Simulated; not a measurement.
# Pt4In2Sr4, r2SCAN: a self-consistent calculation at fixed positions

Program: an electronic-structure code (development build), plane waves with its own PAW datasets. The cell is strained, with displaced atoms. It was generated, and needn't be a real material.

## Input

Lengths are in Å, energies in eV and positions fractional. Keys for the starting density, mixing and convergence are left out.

```yaml
crystal:
  lattice:
    - [5.106218, 3.099014, 0.219259]
    - [5.066614, -3.031123, 0.085339]
    - [1.634398, -0.168243, -8.255325]
  atoms:
    - { symbol: Pt, position: [0.275148, 0.007857, 0.998956] }
    - { symbol: Pt, position: [0.013439, 0.698136, 0.508869] }
    - { symbol: Pt, position: [0.710246, 0.034745, 0.998031] }
    - { symbol: Pt, position: [0.008894, 0.283534, 0.492338] }
    - { symbol: In, position: [0.114871, 0.882408, 0.74131] }
    - { symbol: In, position: [0.863567, 0.140637, 0.251562] }
    - { symbol: Sr, position: [0.489187, 0.215968, 0.632462] }
    - { symbol: Sr, position: [0.800929, 0.49542, 0.856598] }
    - { symbol: Sr, position: [0.505361, 0.79218, 0.348394] }
    - { symbol: Sr, position: [0.209849, 0.51217, 0.143415] }
kpoints:
  mp_grid: { grid: [4, 4, 2], shift: [0.0, 0.0, 0.0] }
magnetization:
  spin_polarized: false
scf:
  occupations: { method: fermi_dirac, width: 0.0192 }
  lower_state_search: "off"
hamiltonian:
  pseudopotentials: { kind: paw }
  xc: r2scan
basis:
  ecutwfc: 500
```

## Result

- Free energy: -75599.8924 eV per cell, -7559.9892 eV per atom (its zero depends on the PAW datasets)
- Energy extrapolated to zero smearing: -75599.8890 eV per cell
- Valence electrons: 138
- k-points at the start of the run: 20
- Spin: not polarised

Electrons near each atom are the smooth valence density's integral over a sphere (radii in Å: Pt 1.40, In 1.40, Sr 1.40). The spheres may overlap, only waves up to 11 Å⁻¹ are summed, and the values aren't ionic charges.

| Atom | Electrons |
|---|---|
| Pt 1 | 16.96 |
| Pt 2 | 17.07 |
| Pt 3 | 16.98 |
| Pt 4 | 17.08 |
| In 5 | 11.57 |
| In 6 | 11.57 |
| Sr 7 | 8.05 |
| Sr 8 | 8.05 |
| Sr 9 | 8.04 |
| Sr 10 | 8.04 |

Long-wave Fourier components of the smooth valence density, as its integral over the cell times exp(-iG·r), in electrons:

| h k l | d, Å | Re | Im |
|---|---|---|---|
| 0 0 1 | 8.295 | -0.80 | -0.23 |
| 1 0 0 | 5.277 | 28.7 | -1.83 |
| 0 1 0 | 5.181 | 25.5 | -5.34 |
| 1 1 0 | 5.018 | 2.39 | 0.55 |
| 0 1 1 | 4.656 | 20.4 | -2.05 |
| 1 1 1 | 4.647 | 1.93 | -0.74 |
| 1 0 1 | 4.557 | -19.8 | 4.00 |
| 1 0 -1 | 4.355 | -28.5 | 0.28 |
| 0 1 -1 | 4.172 | 29.7 | -3.50 |
| 0 0 2 | 4.147 | 30.3 | -0.85 |
| 1 1 -1 | 4.010 | 5.08 | 0.10 |
| 1 1 2 | 3.493 | -2.11 | 0.20 |
| 0 1 2 | 3.449 | 1.73 | -3.81 |
| 1 0 2 | 3.343 | -2.36 | -3.02 |

This state isn't known to be the ground state.
